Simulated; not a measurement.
# Sr, PBE: a self-consistent calculation at fixed positions

Program: an electronic-structure code (development build), plane waves with its own PAW datasets. The system is an isolated atom, molecule or cluster in a periodic box.

## Input

Lengths are in Å, energies in eV and positions fractional. Keys for the starting density, mixing and convergence are left out.

```yaml
crystal:
  lattice:
    - [8.556737, 0.0, 0.0]
    - [0.0, 9.005685, 0.0]
    - [0.0, 0.0, 9.394906]
  atoms:
    - { symbol: Sr, position: [0.987246, 0.518097, 0.769408] }
kpoints:
  mp_grid: { grid: [1, 1, 1], shift: [0.0, 0.0, 0.0] }
magnetization:
  spin_polarized: false
scf:
  occupations: { method: fermi_dirac }
  lower_state_search: "off"
hamiltonian:
  pseudopotentials: { kind: paw }
  xc: pbe
basis:
  ecutwfc: 420
```

## Result

- Free energy: -3542.7700 eV per cell, -3542.7700 eV per atom (its zero depends on the PAW datasets)
- Energy extrapolated to zero smearing: -3542.7700 eV per cell
- Valence electrons: 10
- k-points at the start of the run: 1
- Spin: not polarised

Electrons near each atom are the smooth valence density's integral over a sphere (radii in Å: Sr 1.40). The spheres may overlap, only waves up to 11 Å⁻¹ are summed, and the values aren't ionic charges.

| Atom | Electrons |
|---|---|
| Sr 1 | 7.86 |

Long-wave Fourier components of the smooth valence density, as its integral over the cell times exp(-iG·r), in electrons:

| h k l | d, Å | Re | Im |
|---|---|---|---|
| 0 0 1 | 9.395 | 1.07 | 8.75 |
| 0 1 0 | 9.006 | -8.66 | 0.99 |
| 1 0 0 | 8.557 | 8.55 | 0.69 |
| 0 1 1 | 6.501 | -1.83 | -7.64 |
| 0 1 -1 | 6.501 | -0.06 | 7.85 |
| 1 0 1 | 6.326 | 0.32 | 7.75 |
| 1 0 -1 | 6.326 | 1.56 | -7.60 |
| 1 1 0 | 6.203 | -7.69 | 0.26 |
| 1 -1 0 | 6.203 | -7.54 | -1.48 |
| 1 1 1 | 5.177 | -1.09 | -6.96 |
| 1 1 -1 | 5.177 | -0.62 | 7.02 |
| 1 -1 1 | 5.177 | 0.51 | -7.03 |
| 1 -1 -1 | 5.177 | -2.19 | 6.70 |
| 0 0 2 | 4.697 | -6.50 | 1.62 |

This state isn't known to be the ground state.
